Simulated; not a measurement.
# K2Sb2Mn2, PBE: a self-consistent calculation at fixed positions

Program: an electronic-structure code (development build), plane waves with its own PAW datasets. The cell is strained, with displaced atoms. It was generated, and needn't be a real material.

## Input

Lengths are in Å, energies in eV and positions fractional. Keys for the starting density, mixing and convergence are left out.

```yaml
crystal:
  lattice:
    - [4.748531, 0.01315, -0.049121]
    - [0.01315, 4.750693, 0.045131]
    - [-0.086177, 0.079177, 8.343842]
  atoms:
    - { symbol: K, position: [0.029075, 0.522861, 0.665736] }
    - { symbol: K, position: [0.492836, 0.028957, 0.346353] }
    - { symbol: Sb, position: [0.98151, 0.536289, 0.195402] }
    - { symbol: Sb, position: [0.448947, 0.004834, 0.783032] }
    - { symbol: Mn, position: [0.048368, 0.033157, 0.004854] }
    - { symbol: Mn, position: [0.471267, 0.53592, 0.980533] }
kpoints:
  mp_grid: { grid: [4, 4, 2], shift: [0.0, 0.0, 0.0] }
magnetization:
  spin_polarized: false
scf:
  occupations: { method: fermi_dirac, width: 0.0697 }
  lower_state_search: "off"
hamiltonian:
  pseudopotentials: { kind: paw }
  xc: pbe
basis:
  ecutwfc: 420
```

## Result

- Free energy: -23839.1374 eV per cell, -3973.1896 eV per atom (its zero depends on the PAW datasets)
- Energy extrapolated to zero smearing: -23839.0288 eV per cell
- Valence electrons: 78
- k-points at the start of the run: 20
- Spin: not polarised

Electrons near each atom are the smooth valence density's integral over a sphere (radii in Å: K 1.40, Sb 1.40, Mn 1.40). The spheres may overlap, only waves up to 11 Å⁻¹ are summed, and the values aren't ionic charges.

| Atom | Electrons |
|---|---|
| K 1 | 7.87 |
| K 2 | 7.84 |
| Sb 3 | 13.06 |
| Sb 4 | 13.12 |
| Mn 5 | 14.01 |
| Mn 6 | 13.98 |

Long-wave Fourier components of the smooth valence density, as its integral over the cell times exp(-iG·r), in electrons:

| h k l | d, Å | Re | Im |
|---|---|---|---|
| 0 0 1 | 8.341 | 27.2 | 2.16 |
| 0 1 0 | 4.750 | 0.32 | 2.29 |
| 1 0 0 | 4.748 | 0.04 | -10.1 |
| 0 0 2 | 4.171 | -0.42 | 0.03 |
| 1 0 -1 | 4.163 | -3.87 | 6.57 |
| 0 1 1 | 4.162 | -1.04 | 9.89 |
| 0 1 -1 | 4.094 | -2.14 | -7.47 |
| 1 0 1 | 4.090 | 7.22 | -17.2 |
| 1 1 0 | 3.368 | -9.09 | -5.13 |
| 1 -1 0 | 3.348 | -8.04 | -4.35 |
| 1 0 -2 | 3.166 | -1.31 | 19.2 |
| 0 1 2 | 3.164 | 1.83 | 14.3 |
| 1 -1 -1 | 3.138 | 22.7 | 1.78 |
| 1 1 -1 | 3.124 | 17.8 | -8.15 |

This state isn't known to be the ground state.
